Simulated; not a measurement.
# FeN, PBE: a self-consistent calculation at fixed positions

Program: an electronic-structure code (development build), plane waves with its own PAW datasets. The cell is a known structure type with other elements put in, at an estimated volume. It was generated, and needn't be a real material.

## Input

Lengths are in Å, energies in eV and positions fractional. Keys for the starting density, mixing and convergence are left out.

```yaml
crystal:
  lattice:
    - [0.0, 2.20900658, 2.20900658]
    - [2.20900658, 0.0, 2.20900658]
    - [2.20900658, 2.20900658, 0.0]
  atoms:
    - { symbol: Fe, position: [0.0, 0.0, 0.0], spin: 5.0 }
    - { symbol: "N", position: [0.25, 0.25, 0.25] }
kpoints:
  mp_grid: { grid: [7, 7, 7], shift: [0.0, 0.0, 0.0] }
magnetization:
  spin_polarized: true
scf:
  occupations: { method: fermi_dirac, width: 0.063 }
hamiltonian:
  pseudopotentials: { kind: paw }
  xc: pbe
basis:
  ecutwfc: 420
```

## Result

- Free energy: -4864.5089 eV per cell, -2432.2544 eV per atom (its zero depends on the PAW datasets)
- Energy extrapolated to zero smearing: -4864.5006 eV per cell
- Valence electrons: 21
- k-points at the start of the run: 20
- Spin: collinear, with every site's spin moment under 0.01 μB

Electrons near each atom are the smooth valence density's integral over a sphere (radii in Å: Fe 1.40, N 1.02). The spheres may overlap, only waves up to 11 Å⁻¹ are summed, and the values aren't ionic charges.

| Atom | Electrons |
|---|---|
| Fe 1 | 16.48 |
| N 2 | 4.92 |

Long-wave Fourier components of the smooth valence density, as its integral over the cell times exp(-iG·r), in electrons:

| h k l | d, Å | Re | Im |
|---|---|---|---|
| 0 0 1 | 2.551 | 10.3 | -2.90 |
| 0 1 0 | 2.551 | 10.3 | -2.90 |
| 1 0 0 | 2.551 | 10.3 | -2.90 |
| 1 1 1 | 2.551 | 10.3 | 2.90 |
| 0 1 1 | 2.209 | 6.84 | 0.00 |
| 1 0 1 | 2.209 | 6.84 | 0.00 |
| 1 1 0 | 2.209 | 6.84 | 0.00 |
| 0 1 -1 | 1.562 | 7.43 | 0.00 |
| 1 0 -1 | 1.562 | 7.43 | 0.00 |
| 1 1 2 | 1.562 | 7.43 | 0.00 |
| 1 2 1 | 1.562 | 7.43 | 0.00 |
| 1 -1 0 | 1.562 | 7.43 | 0.00 |
| 2 1 1 | 1.562 | 7.43 | 0.00 |
| 0 1 2 | 1.332 | 4.87 | 0.64 |

This state isn't known to be the ground state.
